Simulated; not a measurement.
# Bi2La6, r2SCAN with spin-orbit coupling: a self-consistent calculation at fixed positions

Program: an electronic-structure code (development build), plane waves with its own PAW datasets. The cell is a known structure type with other elements put in, at an estimated volume. It was generated, and needn't be a real material.

## Input

Lengths are in Å, energies in eV and positions fractional. Keys for the starting density, mixing and convergence are left out.

```yaml
crystal:
  lattice:
    - [5.993766, 0.0, 0.0]
    - [-2.996883, 5.190758, 0.0]
    - [0.0, 0.0, 10.622212]
  atoms:
    - { symbol: Bi, position: [0.3333, 0.6667, 0.25] }
    - { symbol: Bi, position: [0.6666, 0.3333, 0.75] }
    - { symbol: La, position: [0.0, 0.0, 0.25] }
    - { symbol: La, position: [0.0, 0.0, 0.75] }
    - { symbol: La, position: [0.3333, 0.6667, 0.583] }
    - { symbol: La, position: [0.6666, 0.3333, 0.083] }
    - { symbol: La, position: [0.3333, 0.6667, 0.917] }
    - { symbol: La, position: [0.6667, 0.3334, 0.417] }
kpoints:
  mp_grid: { grid: [4, 4, 2], shift: [0.0, 0.0, 0.0] }
magnetization:
  noncollinear: true
  spin_orbit: true
scf:
  occupations: { method: gaussian, width: 0.0121 }
hamiltonian:
  pseudopotentials: { kind: paw_fr }
  xc: r2scan
basis:
  ecutwfc: 500
```

## Result

- Free energy: -62261.1567 eV per cell, -7782.6446 eV per atom (its zero depends on the PAW datasets)
- Energy extrapolated to zero smearing: -62261.1564 eV per cell
- Valence electrons: 96
- k-points at the start of the run: 20
- Spin: spinor wavefunctions, with every site's spin moment under 0.01 μB

Electrons near each atom are the smooth valence density's integral over a sphere (radii in Å: Bi 1.40, La 1.40). The spheres may overlap, only waves up to 11 Å⁻¹ are summed, and the values aren't ionic charges.

| Atom | Electrons |
|---|---|
| Bi 1 | 12.93 |
| Bi 2 | 12.93 |
| La 3 | 8.13 |
| La 4 | 8.13 |
| La 5 | 8.18 |
| La 6 | 8.18 |
| La 7 | 8.18 |
| La 8 | 8.18 |

Long-wave Fourier components of the smooth valence density, as its integral over the cell times exp(-iG·r), in electrons:

| h k l | d, Å | Re | Im |
|---|---|---|---|
| 0 0 2 | 5.311 | -23.9 | 0.00 |
| 0 1 0 | 5.191 | -11.8 | 0.00 |
| 1 0 0 | 5.191 | -11.9 | -0.01 |
| 1 -1 0 | 5.191 | -11.9 | -0.01 |
| 0 1 1 | 4.664 | 7.75 | 0.00 |
| 0 1 -1 | 4.664 | -7.75 | 0.00 |
| 1 0 1 | 4.664 | -7.75 | -0.01 |
| 1 0 -1 | 4.664 | 7.74 | 0.00 |
| 1 -1 1 | 4.664 | 7.75 | 0.00 |
| 1 -1 -1 | 4.664 | -7.75 | 0.00 |
| 0 1 2 | 3.712 | -6.22 | 0.00 |
| 0 1 -2 | 3.712 | -6.22 | 0.00 |
| 1 0 2 | 3.712 | -6.22 | 0.00 |
| 1 0 -2 | 3.712 | -6.22 | 0.00 |

A later search on this cell and these settings reached a state 47 meV per atom lower, so the state above isn't the ground state.
